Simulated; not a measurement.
# BeHo, PBE: a self-consistent calculation at fixed positions

Program: an electronic-structure code (development build), plane waves with its own PAW datasets. The cell is a known structure type with other elements put in, at an estimated volume. It was generated, and needn't be a real material.

## Input

Lengths are in Å, energies in eV and positions fractional. Keys for the starting density, mixing and convergence are left out.

```yaml
crystal:
  lattice:
    - [0.0, 2.531442, 2.531442]
    - [2.531442, 0.0, 2.531442]
    - [2.531442, 2.531442, 0.0]
  atoms:
    - { symbol: Be, position: [0.0, 0.0, 0.0] }
    - { symbol: Ho, position: [0.25, 0.25, 0.25] }
kpoints:
  mp_grid: { grid: [6, 6, 6], shift: [0.0, 0.0, 0.0] }
magnetization:
  spin_polarized: false
scf:
  occupations: { method: fermi_dirac }
  lower_state_search: "off"
hamiltonian:
  pseudopotentials: { kind: paw }
  xc: pbe
basis:
  ecutwfc: 420
```

## Result

- Free energy: -11405.0737 eV per cell, -5702.5368 eV per atom (its zero depends on the PAW datasets)
- Energy extrapolated to zero smearing: -11404.7962 eV per cell
- Valence electrons: 23
- k-points at the start of the run: 16
- Spin: not polarised

Electrons near each atom are the smooth valence density's integral over a sphere (radii in Å: Be 1.31, Ho 1.40). The spheres may overlap, only waves up to 11 Å⁻¹ are summed, and the values aren't ionic charges.

| Atom | Electrons |
|---|---|
| Be 1 | 2.74 |
| Ho 2 | 19.51 |

Long-wave Fourier components of the smooth valence density, as its integral over the cell times exp(-iG·r), in electrons:

| h k l | d, Å | Re | Im |
|---|---|---|---|
| 0 0 1 | 2.923 | 0.67 | -13.3 |
| 0 1 0 | 2.923 | 0.67 | -13.3 |
| 1 0 0 | 2.923 | 0.67 | -13.3 |
| 1 1 1 | 2.923 | 0.67 | 13.3 |
| 0 1 1 | 2.531 | -11.6 | 0.00 |
| 1 0 1 | 2.531 | -11.6 | 0.00 |
| 1 1 0 | 2.531 | -11.6 | 0.00 |
| 0 1 -1 | 1.790 | 8.08 | 0.00 |
| 1 0 -1 | 1.790 | 8.08 | 0.00 |
| 1 1 2 | 1.790 | 8.08 | 0.00 |
| 1 2 1 | 1.790 | 8.08 | 0.00 |
| 1 -1 0 | 1.790 | 8.08 | 0.00 |
| 2 1 1 | 1.790 | 8.08 | 0.00 |
| 0 1 2 | 1.526 | -0.12 | 6.17 |

This state isn't known to be the ground state.
